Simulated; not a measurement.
# PtYb, a composed functional: a self-consistent calculation at fixed positions

Program: an electronic-structure code (development build), plane waves with its own PAW datasets. The cell is a known structure type with other elements put in, at an estimated volume. It was generated, and needn't be a real material.

## Input

Lengths are in Å, energies in eV and positions fractional. Keys for the starting density, mixing and convergence are left out.

```yaml
crystal:
  lattice:
    - [3.406178, 0.0, 0.0]
    - [0.0, 3.406178, 0.0]
    - [0.0, 0.0, 3.406178]
  atoms:
    - { symbol: Pt, position: [0.0, 0.0, 0.0] }
    - { symbol: Yb, position: [0.5, 0.5, 0.5] }
kpoints:
  mp_grid: { grid: [5, 5, 5], shift: [0.5, 0.5, 0.5] }
magnetization:
  spin_polarized: false
scf:
  occupations: { method: fermi_dirac }
  lower_state_search: standard
hamiltonian:
  pseudopotentials: { kind: paw }
  xc: { exchange: r2scan, correlation: pbe }
basis:
  ecutwfc: 500
```

## Result

- Free energy: -26340.5323 eV per cell, -13170.2662 eV per atom (its zero depends on the PAW datasets)
- Energy extrapolated to zero smearing: -26340.4569 eV per cell
- Valence electrons: 42
- k-points at the start of the run: 10
- Spin: not polarised

Electrons near each atom are the smooth valence density's integral over a sphere (radii in Å: Pt 1.40, Yb 1.40). The spheres may overlap, only waves up to 11 Å⁻¹ are summed, and the values aren't ionic charges.

| Atom | Electrons |
|---|---|
| Pt 1 | 17.09 |
| Yb 2 | 22.16 |

Long-wave Fourier components of the smooth valence density, as the integral over the cell of the density times exp(-iG·r), in electrons:

| h k l | d, Å | Re | Im |
|---|---|---|---|
| 0 0 1 | 3.406 | -5.41 | 0.00 |
| 0 1 0 | 3.406 | -5.41 | 0.00 |
| 1 0 0 | 3.406 | -5.41 | 0.00 |
| 0 1 1 | 2.409 | 22.6 | 0.00 |
| 0 1 -1 | 2.409 | 22.6 | 0.00 |
| 1 0 1 | 2.409 | 22.6 | 0.00 |
| 1 0 -1 | 2.409 | 22.6 | 0.00 |
| 1 1 0 | 2.409 | 22.6 | 0.00 |
| 1 -1 0 | 2.409 | 22.6 | 0.00 |
| 1 1 1 | 1.967 | -5.57 | 0.00 |
| 1 1 -1 | 1.967 | -5.57 | 0.00 |
| 1 -1 1 | 1.967 | -5.57 | 0.00 |
| 1 -1 -1 | 1.967 | -5.57 | 0.00 |
| 0 0 2 | 1.703 | 14.3 | 0.00 |

This state isn't known to be the ground state.
